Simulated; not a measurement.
# GeMg2, PBE: a self-consistent calculation at fixed positions

Program: an electronic-structure code (development build), plane waves with its own PAW datasets. The cell is a known structure type with other elements put in, at an estimated volume. It was generated, and needn't be a real material.

## Input

Lengths are in Å, energies in eV and positions fractional. Keys for the starting density, mixing and convergence are left out.

```yaml
crystal:
  lattice:
    - [0.0, 3.175477, 3.175477]
    - [3.175477, 0.0, 3.175477]
    - [3.175477, 3.175477, 0.0]
  atoms:
    - { symbol: Ge, position: [0.0, 0.0, 0.0] }
    - { symbol: Mg, position: [0.25, 0.25, 0.25] }
    - { symbol: Mg, position: [0.75, 0.75, 0.75] }
kpoints:
  mp_grid: { grid: [5, 5, 5], shift: [0.0, 0.0, 0.0] }
magnetization:
  spin_polarized: false
scf:
  occupations: { method: fermi_dirac, width: 0.0106 }
  lower_state_search: "off"
hamiltonian:
  pseudopotentials: { kind: paw }
  xc: pbe
basis:
  ecutwfc: 420
```

## Result

- Free energy: -8143.3401 eV per cell, -2714.4467 eV per atom (its zero depends on the PAW datasets)
- Energy extrapolated to zero smearing: -8143.3401 eV per cell
- Valence electrons: 34
- k-points at the start of the run: 10
- Spin: not polarised

Electrons near each atom are the smooth valence density's integral over a sphere (radii in Å: Ge 1.40, Mg 1.40). The spheres may overlap, only waves up to 11 Å⁻¹ are summed, and the values aren't ionic charges.

| Atom | Electrons |
|---|---|
| Ge 1 | 13.16 |
| Mg 2 | 8.97 |
| Mg 3 | 8.97 |

Long-wave Fourier components of the smooth valence density, as its integral over the cell times exp(-iG·r), in electrons:

| h k l | d, Å | Re | Im |
|---|---|---|---|
| 0 1 0 | 3.667 | 10.9 | 0.00 |
| 1 0 0 | 3.667 | 10.9 | 0.00 |
| 0 0 1 | 3.667 | 10.9 | 0.00 |
| 1 1 1 | 3.667 | 10.9 | 0.00 |
| 0 1 1 | 3.175 | -4.42 | 0.00 |
| 1 0 1 | 3.175 | -4.42 | 0.00 |
| 1 1 0 | 3.175 | -4.42 | 0.00 |
| 0 1 -1 | 2.245 | 20.2 | 0.00 |
| 1 0 -1 | 2.245 | 20.2 | 0.00 |
| 1 2 1 | 2.245 | 20.2 | 0.00 |
| 1 -1 0 | 2.245 | 20.2 | 0.00 |
| 2 1 1 | 2.245 | 20.2 | 0.00 |
| 1 1 2 | 2.245 | 20.2 | 0.00 |
| 0 2 1 | 1.915 | 6.91 | 0.00 |

This state isn't known to be the ground state.
